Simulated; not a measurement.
# Ru3Tb, a composed functional: a self-consistent calculation at fixed positions

Program: an electronic-structure code (development build), plane waves with its own PAW datasets. The cell is a known structure type with other elements put in, at an estimated volume. It was generated, and needn't be a real material.

## Input

Lengths are in Å, energies in eV and positions fractional. Keys for the starting density, mixing and convergence are left out.

```yaml
crystal:
  lattice:
    - [4.055461, 0.0, 0.0]
    - [0.0, 4.055461, 0.0]
    - [0.0, 0.0, 4.055461]
  atoms:
    - { symbol: Ru, position: [0.0, 0.5, 0.5] }
    - { symbol: Ru, position: [0.5, 0.0, 0.5] }
    - { symbol: Ru, position: [0.5, 0.5, 0.0] }
    - { symbol: Tb, position: [0.0, 0.0, 0.0] }
kpoints:
  mp_grid: { grid: [5, 5, 5], shift: [0.5, 0.5, 0.5] }
magnetization:
  spin_polarized: false
scf:
  occupations: { method: fermi_dirac }
hamiltonian:
  pseudopotentials: { kind: paw }
  xc: { exchange: r2scan, correlation: pbe }
basis:
  ecutwfc: 500
```

## Result

- Free energy: -27619.3651 eV per cell, -6904.8413 eV per atom (its zero depends on the PAW datasets)
- Energy extrapolated to zero smearing: -27619.2631 eV per cell
- Valence electrons: 67
- k-points at the start of the run: 63 (the crystal's symmetry wasn't imposed)
- Spin: not polarised

Electrons near each atom are the smooth valence density's integral over a sphere (radii in Å: Ru 1.40, Tb 1.40). The spheres may overlap, only waves up to 11 Å⁻¹ are summed, and the values aren't ionic charges.

| Atom | Electrons |
|---|---|
| Ru 1 | 15.13 |
| Ru 2 | 15.14 |
| Ru 3 | 15.14 |
| Tb 4 | 17.17 |

Long-wave Fourier components of the smooth valence density, as its integral over the cell times exp(-iG·r), in electrons:

| h k l | d, Å | Re | Im |
|---|---|---|---|
| 0 0 1 | 4.056 | 2.10 | 0.00 |
| 0 1 0 | 4.056 | 2.10 | 0.00 |
| 1 0 0 | 4.056 | 2.10 | 0.00 |
| 0 1 1 | 2.868 | 1.90 | 0.00 |
| 0 1 -1 | 2.868 | 1.88 | 0.00 |
| 1 0 1 | 2.868 | 1.88 | 0.00 |
| 1 0 -1 | 2.868 | 1.90 | 0.00 |
| 1 1 0 | 2.868 | 1.90 | 0.00 |
| 1 -1 0 | 2.868 | 1.88 | 0.00 |
| 1 1 1 | 2.341 | 31.1 | 0.00 |
| 1 1 -1 | 2.341 | 31.1 | 0.00 |
| 1 -1 1 | 2.341 | 31.1 | 0.00 |
| 1 -1 -1 | 2.341 | 31.1 | 0.00 |
| 0 0 2 | 2.028 | 25.4 | 0.00 |

This state isn't known to be the ground state.
